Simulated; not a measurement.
# CoAs, PBE: a self-consistent calculation at fixed positions

Program: an electronic-structure code (development build), plane waves with its own PAW datasets. The cell is a known structure type with other elements put in, then strained and with its atoms displaced. It was generated, and needn't be a real material.

## Input

Lengths are in Å, energies in eV and positions fractional. Keys for the starting density, mixing and convergence are left out.

```yaml
crystal:
  lattice:
    - [-0.018742, 2.480649, 2.482287]
    - [2.59688, -0.055171, 2.518716]
    - [2.572429, 2.492626, -0.03072]
  atoms:
    - { symbol: Co, position: [0.05876, 0.065745, 0.980094] }
    - { symbol: As, position: [0.350903, 0.547303, 0.536225] }
kpoints:
  mp_grid: { grid: [6, 6, 6], shift: [0.0, 0.5, 0.0] }
magnetization:
  spin_polarized: false
scf:
  occupations: { method: fermi_dirac }
  lower_state_search: "off"
hamiltonian:
  pseudopotentials: { kind: paw }
  xc: pbe
basis:
  ecutwfc: 420
```

## Result

- Free energy: -9981.0667 eV per cell, -4990.5333 eV per atom (its zero depends on the PAW datasets)
- Energy extrapolated to zero smearing: -9981.0349 eV per cell
- Valence electrons: 32
- k-points at the start of the run: 108
- Spin: not polarised

Electrons near each atom are the smooth valence density's integral over a sphere (radii in Å: Co 1.39, As 1.40). The spheres may overlap, only waves up to 11 Å⁻¹ are summed, and the values aren't ionic charges.

| Atom | Electrons |
|---|---|
| Co 1 | 17.04 |
| As 2 | 14.49 |

Long-wave Fourier components of the smooth valence density, as the integral over the cell of the density times exp(-iG·r), in electrons:

| h k l | d, Å | Re | Im |
|---|---|---|---|
| 0 1 0 | 2.979 | 1.99 | -2.16 |
| 0 0 1 | 2.941 | 2.77 | 3.84 |
| 1 0 0 | 2.921 | 5.75 | -12.6 |
| 1 1 1 | 2.893 | 0.79 | -11.6 |
| 0 1 1 | 2.594 | 18.9 | -7.81 |
| 1 1 0 | 2.515 | 15.0 | -2.86 |
| 1 0 1 | 2.513 | 17.7 | 2.93 |
| 1 -1 0 | 1.820 | 10.9 | 6.48 |
| 1 2 1 | 1.807 | 10.5 | -6.93 |
| 1 0 -1 | 1.804 | 10.2 | 1.72 |
| 0 1 -1 | 1.802 | 13.8 | -4.90 |
| 1 1 2 | 1.790 | 13.7 | -3.24 |
| 2 1 1 | 1.755 | 5.69 | -1.21 |
| 0 2 1 | 1.567 | 2.03 | -0.91 |

This state isn't known to be the ground state. Spin polarisation was switched off, and a magnetic state may lie much lower.
